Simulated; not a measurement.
# Cu2Ge2Tm2, PBE: a self-consistent calculation at fixed positions

Program: an electronic-structure code (development build), plane waves with its own PAW datasets. The cell is a known structure type with other elements put in, at an estimated volume. It was generated, and needn't be a real material.

## Input

Lengths are in Å, energies in eV and positions fractional. Keys for the starting density, mixing and convergence are left out.

```yaml
crystal:
  lattice:
    - [3.88784896, 0.0, 0.0]
    - [0.0, 3.88784896, 0.0]
    - [0.0, 0.0, 7.33043522]
  atoms:
    - { symbol: Cu, position: [0.75, 0.25, 0.0], spin: 1, spin_axis: [0.0, 0.0, 1.0] }
    - { symbol: Cu, position: [0.25, 0.75, 0.0], spin: -1, spin_axis: [0.0, 0.0, 1.0] }
    - { symbol: Ge, position: [0.25, 0.25, 0.259] }
    - { symbol: Ge, position: [0.75, 0.75, 0.741] }
    - { symbol: Tm, position: [0.25, 0.25, 0.656], spin: 2, spin_axis: [0.0, 0.0, 1.0] }
    - { symbol: Tm, position: [0.75, 0.75, 0.344], spin: -2, spin_axis: [0.0, 0.0, 1.0] }
kpoints:
  mp_grid: { grid: [5, 5, 3], shift: [0.5, 0.5, 0.5] }
magnetization:
  noncollinear: true
  spin_orbit: false
scf:
  occupations: { method: gaussian, width: 0.0174 }
hamiltonian:
  pseudopotentials: { kind: paw }
  xc: pbe
basis:
  ecutwfc: 420
```

## Result

- Free energy: -47665.5671 eV per cell, -7944.2612 eV per atom (its zero depends on the PAW datasets)
- Energy extrapolated to zero smearing: -47665.5650 eV per cell
- Valence electrons: 112
- k-points at the start of the run: 18
- Spin: spinor wavefunctions
- Total spin moment of the cell: about (0.0, 0.0, 0.0) μB

Electrons near each atom are the smooth valence density's integral over a sphere (radii in Å: Cu 1.40, Ge 1.40, Tm 1.40). The spheres may overlap, only waves up to 11 Å⁻¹ are summed, and the values aren't ionic charges. The spin moments are the program's own, under a smooth weight round each atom that overlaps its neighbours', so an atom can show some of a neighbour's spin and they needn't add up to the total.

| Atom | Electrons | Spin moment (x, y, z), μB |
|---|---|---|
| Cu 1 | 18.46 | 0.00, 0.00, 0.00 |
| Cu 2 | 18.46 | 0.00, 0.00, 0.00 |
| Ge 3 | 13.13 | 0.00, 0.00, 0.00 |
| Ge 4 | 13.13 | 0.00, 0.00, 0.00 |
| Tm 5 | 20.95 | 0.00, 0.00, 1.39 |
| Tm 6 | 20.95 | 0.00, 0.00, -1.39 |

Long-wave Fourier components of the smooth valence density, as the integral over the cell of the density times exp(-iG·r), in electrons:

| h k l | d, Å | Re | Im |
|---|---|---|---|
| 0 0 1 | 7.330 | 11.0 | 0.00 |
| 0 0 2 | 3.665 | -3.27 | 0.00 |
| 0 1 1 | 3.435 | 7.22 | 0.00 |
| 0 1 -1 | 3.435 | -7.22 | 0.00 |
| 1 0 1 | 3.435 | 7.22 | 0.00 |
| 1 0 -1 | 3.435 | -7.22 | 0.00 |
| 1 1 0 | 2.749 | -20.2 | 0.00 |
| 1 -1 0 | 2.749 | 20.2 | 0.00 |
| 0 1 2 | 2.667 | -24.9 | 0.00 |
| 0 1 -2 | 2.667 | 24.9 | 0.00 |
| 1 0 2 | 2.667 | -24.9 | 0.00 |
| 1 0 -2 | 2.667 | 24.9 | 0.00 |
| 1 1 1 | 2.574 | 43.8 | 0.00 |
| 1 1 -1 | 2.574 | 43.8 | 0.00 |

This state isn't known to be the ground state. An open f shell has many self-consistent states, and a run often ends in a higher one.
